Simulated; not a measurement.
# Ag4Gd2In2, r2SCAN: a self-consistent calculation at fixed positions

Program: an electronic-structure code (development build), plane waves with its own PAW datasets. The cell is strained, with displaced atoms. It was generated, and needn't be a real material.

## Input

Lengths are in Å, energies in eV and positions fractional. Keys for the starting density, mixing and convergence are left out.

```yaml
crystal:
  lattice:
    - [-3.499501, 0.013647, 3.497968]
    - [3.498139, -0.004041, 3.496607]
    - [-0.017688, 7.00567, 0.009606]
  atoms:
    - { symbol: Ag, position: [0.038647, 0.482558, 0.256098] }
    - { symbol: Ag, position: [0.472064, 0.031134, 0.746476] }
    - { symbol: Ag, position: [0.985592, 0.483508, 0.751496] }
    - { symbol: Ag, position: [0.517355, 0.984807, 0.262724] }
    - { symbol: Gd, position: [0.991871, 0.069761, 0.976673] }
    - { symbol: Gd, position: [0.480411, 0.488746, 0.48341] }
    - { symbol: In, position: [0.009947, 0.05226, 0.497072] }
    - { symbol: In, position: [0.500181, 0.568532, 0.026197] }
kpoints:
  mp_grid: { grid: [4, 4, 3], shift: [0.5, 0.5, 0.0] }
magnetization:
  spin_polarized: false
scf:
  occupations: { method: fermi_dirac }
  lower_state_search: standard
hamiltonian:
  pseudopotentials: { kind: paw }
  xc: r2scan
basis:
  ecutwfc: 500
```

## Result

- Free energy: -60317.6891 eV per cell, -7539.7111 eV per atom (its zero depends on the PAW datasets)
- Energy extrapolated to zero smearing: -60317.5204 eV per cell
- Valence electrons: 138
- k-points at the start of the run: 24
- Spin: not polarised

Electrons near each atom are the smooth valence density's integral over a sphere (radii in Å: Ag 1.40, Gd 1.40, In 1.40). The spheres may overlap, only waves up to 11 Å⁻¹ are summed, and the values aren't ionic charges.

| Atom | Electrons |
|---|---|
| Ag 1 | 18.23 |
| Ag 2 | 18.15 |
| Ag 3 | 18.19 |
| Ag 4 | 18.19 |
| Gd 5 | 15.94 |
| Gd 6 | 15.94 |
| In 7 | 11.55 |
| In 8 | 11.52 |

Long-wave Fourier components of the smooth valence density, as its integral over the cell times exp(-iG·r), in electrons:

| h k l | d, Å | Re | Im |
|---|---|---|---|
| 0 0 1 | 7.006 | -2.53 | -1.37 |
| 1 0 0 | 4.948 | -0.15 | -5.16 |
| 0 1 0 | 4.946 | -1.12 | -11.2 |
| 1 0 1 | 4.052 | 7.01 | 8.04 |
| 0 1 -1 | 4.044 | 0.43 | -1.74 |
| 0 1 1 | 4.037 | 11.6 | 6.49 |
| 1 0 -1 | 4.031 | 8.97 | -2.17 |
| 0 0 2 | 3.503 | -16.1 | 6.40 |
| 1 -1 0 | 3.499 | -15.4 | 14.8 |
| 1 1 0 | 3.497 | -17.2 | -9.42 |
| 1 -1 1 | 3.136 | 11.4 | 4.10 |
| 1 1 1 | 3.132 | 5.23 | -7.38 |
| 1 1 -1 | 3.126 | -3.57 | -5.66 |
| 1 -1 -1 | 3.124 | -11.8 | 6.66 |

This state isn't known to be the ground state.
